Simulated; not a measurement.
# ZnAl2Se4, r2SCAN: a self-consistent calculation at fixed positions

Program: an electronic-structure code (development build), plane waves with its own PAW datasets. The cell is strained, with displaced atoms. It was generated, and needn't be a real material. It carries a charge of +1 e.

## Input

Lengths are in Å, energies in eV and positions fractional. Keys for the starting density, mixing and convergence are left out.

```yaml
crystal:
  lattice:
    - [0.026399, 5.594973, -0.06829]
    - [5.495777, 0.026399, -0.138993]
    - [2.898743, 2.878318, -5.68818]
  atoms:
    - { symbol: Zn, position: [0.993235, 0.018599, 0.009813], spin: 0.1429 }
    - { symbol: Al, position: [0.757144, 0.229174, 0.514119], spin: 0.1429 }
    - { symbol: Se, position: [0.396155, 0.387577, 0.73831], spin: 0.1429 }
    - { symbol: Se, position: [0.600864, 0.122919, 0.259536], spin: 0.1429 }
    - { symbol: Se, position: [0.886159, 0.881164, 0.727597], spin: 0.1429 }
    - { symbol: Se, position: [0.126856, 0.62606, 0.264109], spin: 0.1429 }
    - { symbol: Al, position: [0.498572, 0.482664, 0.015097], spin: 0.1429 }
kpoints:
  mp_grid: { grid: [4, 4, 3], shift: [0.5, 0.0, 0.0] }
magnetization:
  spin_polarized: true
scf:
  occupations: { method: fermi_dirac, width: 0.0282 }
hamiltonian:
  pseudopotentials: { kind: paw }
  xc: r2scan
basis:
  ecutwfc: 500
total_charge: 1.0
```

## Result

- Free energy: -26330.4181 eV per cell, -3761.4883 eV per atom (its zero depends on the PAW datasets)
- Energy extrapolated to zero smearing: -26330.4129 eV per cell
- Valence electrons: 81
- k-points at the start of the run: 24
- Spin: collinear
- Total spin moment of the cell: about 1.0 μB

Electrons near each atom are the smooth valence density's integral over a sphere (radii in Å: Zn 1.40, Al 1.40, Se 1.40). The spheres may overlap, only waves up to 11 Å⁻¹ are summed, and the values aren't ionic charges. The spin moments are the program's own, from other spheres that don't overlap.

| Atom | Electrons | Spin moment, μB |
|---|---|---|
| Zn 1 | 11.18 | 0.02 |
| Al 2 | 2.27 | 0.00 |
| Se 3 | 15.03 | 0.17 |
| Se 4 | 15.11 | 0.11 |
| Se 5 | 15.11 | 0.11 |
| Se 6 | 15.04 | 0.13 |
| Al 7 | 2.16 | 0.00 |

Long-wave Fourier components of the smooth valence density, as the integral over the cell of the density times exp(-iG·r), in electrons:

| h k l | d, Å | Re | Im |
|---|---|---|---|
| 0 0 1 | 5.578 | 5.38 | -0.74 |
| 1 0 1 | 5.049 | 5.39 | -0.94 |
| 0 1 1 | 5.026 | 7.97 | -1.91 |
| 1 0 0 | 4.953 | 6.81 | 0.89 |
| 0 1 0 | 4.832 | 8.66 | -2.13 |
| 1 1 1 | 3.935 | 9.31 | 0.05 |
| 1 -1 0 | 3.901 | 9.32 | -1.16 |
| 1 1 2 | 3.298 | 9.42 | -47.7 |
| 1 -1 -1 | 3.225 | 9.44 | -43.3 |
| 1 -1 1 | 3.170 | 8.29 | 45.6 |
| 0 1 2 | 3.153 | 8.69 | -4.15 |
| 1 1 0 | 3.139 | 11.6 | 43.9 |
| 1 0 2 | 3.132 | 11.9 | -0.01 |
| 1 0 -1 | 3.063 | 9.16 | -0.49 |

This state isn't known to be the ground state.
